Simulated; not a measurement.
# YIr2Si2, a composed functional: a self-consistent calculation at fixed positions

Program: an electronic-structure code (development build), plane waves with its own PAW datasets. The cell is strained, with displaced atoms. It was generated, and needn't be a real material.

## Input

Lengths are in Å, energies in eV and positions fractional. Keys for the starting density, mixing and convergence are left out.

```yaml
crystal:
  lattice:
    - [-0.094369, 3.913078, -0.122256]
    - [4.024066, -0.094369, -0.062036]
    - [2.040709, 2.058854, -4.955773]
  atoms:
    - { symbol: "Y", position: [0.05943, 0.058806, 0.95846] }
    - { symbol: Ir, position: [0.781689, 0.245951, 0.496517], spin: 1.0 }
    - { symbol: Ir, position: [0.190115, 0.743573, 0.526628], spin: 1.0 }
    - { symbol: Si, position: [0.392333, 0.418721, 0.256158] }
    - { symbol: Si, position: [0.650096, 0.634709, 0.743829] }
kpoints:
  mp_grid: { grid: [3, 3, 2], shift: [0, 0, 0] }
magnetization:
  spin_polarized: true
scf:
  occupations: { method: cold, width: 0.0179 }
hamiltonian:
  pseudopotentials: { kind: paw }
  xc: { preset: r2scan0, exx: 0.252 }
basis:
  ecutwfc: 500
```

## Result

The hybrid ran on the mesh above. Its free energy and density were then corrected to a 5×5×4 mesh, by adding the change that an r2SCAN run showed between the two meshes.

- Free energy: -29030.1490 eV per cell, -5806.0298 eV per atom (its zero depends on the PAW datasets)
- Valence electrons: 53
- k-points at the start of the run: 10
- Spin: collinear
- Total spin moment of the cell: about 0.0 μB

Electrons near each atom are the smooth valence density's integral over a sphere (radii in Å: Y 1.40, Ir 1.40, Si 1.40). The spheres may overlap, only waves up to 11 Å⁻¹ are summed, and the values aren't ionic charges. The spin moments are the program's own, from other spheres that don't overlap.

| Atom | Electrons | Spin moment, μB |
|---|---|---|
| Y 1 | 8.97 | 0.02 |
| Ir 2 | 16.70 | 0.01 |
| Ir 3 | 16.85 | 0.01 |
| Si 4 | 4.32 | 0.01 |
| Si 5 | 5.23 | 0.00 |

Long-wave Fourier components of the smooth valence density, as its integral over the cell times exp(-iG·r), in electrons:

| h k l | d, Å | Re | Im |
|---|---|---|---|
| 0 0 1 | 4.855 | -19.8 | 4.08 |
| 0 1 1 | 3.758 | 2.30 | -0.30 |
| 1 0 1 | 3.704 | -0.60 | -0.49 |
| 0 1 0 | 3.671 | 3.15 | -1.88 |
| 1 0 0 | 3.546 | 10.2 | -1.40 |
| 1 -1 0 | 2.872 | -11.6 | -1.00 |
| 1 1 1 | 2.734 | -12.2 | -3.57 |
| 1 0 2 | 2.572 | 6.83 | 0.37 |
| 0 1 2 | 2.563 | 8.29 | 0.14 |
| 1 -1 1 | 2.496 | 20.0 | 0.80 |
| 0 1 -1 | 2.481 | 5.64 | -2.36 |
| 1 1 2 | 2.453 | 19.4 | -1.13 |
| 1 -1 -1 | 2.447 | 18.1 | 0.84 |
| 0 0 2 | 2.427 | 17.3 | -0.30 |

This state isn't known to be the ground state.
